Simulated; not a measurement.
# Si4Ga12, a composed functional: a self-consistent calculation at fixed positions

Program: an electronic-structure code (development build), plane waves with its own PAW datasets. The cell is a known structure type with other elements put in, at an estimated volume, with no exact symmetry. It was generated, and needn't be a real material.

## Input

Lengths are in Å, energies in eV and positions fractional. Keys for the starting density, mixing and convergence are left out.

```yaml
crystal:
  lattice:
    - [3.17833964, 5.14989951, 0.0845287]
    - [-2.93512051, 5.0094766, 0.20078737]
    - [-3.19202531, 1.87215033, 9.22604285]
  atoms:
    - { symbol: Si, position: [0.096177, 0.765447, 0.383926] }
    - { symbol: Si, position: [0.863088, 0.258909, 0.587129] }
    - { symbol: Si, position: [0.239615, 0.423366, 0.848657] }
    - { symbol: Si, position: [0.737203, 0.57284, 0.132823] }
    - { symbol: Ga, position: [0.607586, 0.782574, 0.402302] }
    - { symbol: Ga, position: [0.605993, 0.255129, 0.384067] }
    - { symbol: Ga, position: [0.161412, 0.259657, 0.331365] }
    - { symbol: Ga, position: [0.4728, 0.183393, 0.632268] }
    - { symbol: Ga, position: [0.833359, 0.801875, 0.63932] }
    - { symbol: Ga, position: [0.403305, 0.763149, 0.642765] }
    - { symbol: Ga, position: [0.828047, 0.385013, 0.861409] }
    - { symbol: Ga, position: [0.785868, 0.932126, 0.89821] }
    - { symbol: Ga, position: [0.320118, 0.885981, 0.883811] }
    - { symbol: Ga, position: [0.183173, 0.616005, 0.13297] }
    - { symbol: Ga, position: [0.716351, 0.04394, 0.133988] }
    - { symbol: Ga, position: [0.18566, 0.112448, 0.091995] }
kpoints:
  mp_grid: { grid: [4, 4, 2], shift: [0.0, 0.0, 0.0] }
magnetization:
  spin_polarized: false
scf:
  occupations: { method: fermi_dirac }
  lower_state_search: "off"
hamiltonian:
  pseudopotentials: { kind: paw }
  xc:
    exchange: { pbe: { weight: 1.0, kappa: 1.064, mu: 0.2564 } }
    correlation: pbe
basis:
  ecutwfc: 420
```

## Result

- Free energy: -48205.1300 eV per cell, -3012.8206 eV per atom (its zero depends on the PAW datasets)
- Energy extrapolated to zero smearing: -48205.0342 eV per cell
- Valence electrons: 172
- k-points at the start of the run: 20
- Spin: not polarised

Electrons near each atom are the smooth valence density's integral over a sphere (radii in Å: Si 1.40, Ga 1.40). The spheres may overlap, only waves up to 11 Å⁻¹ are summed, and the values aren't ionic charges.

| Atom | Electrons |
|---|---|
| Si 1 | 2.94 |
| Si 2 | 3.19 |
| Si 3 | 3.14 |
| Si 4 | 3.12 |
| Ga 5 | 12.05 |
| Ga 6 | 12.11 |
| Ga 7 | 12.10 |
| Ga 8 | 12.24 |
| Ga 9 | 12.32 |
| Ga 10 | 12.00 |
| Ga 11 | 12.09 |
| Ga 12 | 12.06 |
| Ga 13 | 11.92 |
| Ga 14 | 12.06 |
| Ga 15 | 11.97 |
| Ga 16 | 12.03 |

Long-wave Fourier components of the smooth valence density, as its integral over the cell times exp(-iG·r), in electrons:

| h k l | d, Å | Re | Im |
|---|---|---|---|
| 0 0 1 | 9.104 | 3.41 | 1.83 |
| 1 0 0 | 5.241 | -12.9 | 7.48 |
| 0 1 1 | 5.091 | -10.4 | 4.44 |
| 1 0 -1 | 4.987 | 35.3 | -0.89 |
| 1 1 0 | 4.934 | -13.8 | 4.55 |
| 1 1 1 | 4.843 | 19.0 | -0.61 |
| 0 1 0 | 4.700 | 26.6 | 1.73 |
| 0 0 2 | 4.552 | -1.22 | -1.36 |
| 0 1 2 | 4.226 | 20.3 | -3.11 |
| 1 0 1 | 4.198 | 12.7 | -14.4 |
| 1 1 -1 | 3.964 | 1.09 | -7.64 |
| 1 0 -2 | 3.831 | 12.0 | 4.62 |
| 1 1 2 | 3.826 | 27.2 | -1.61 |
| 0 1 -1 | 3.625 | 24.8 | -4.72 |

This state isn't known to be the ground state.
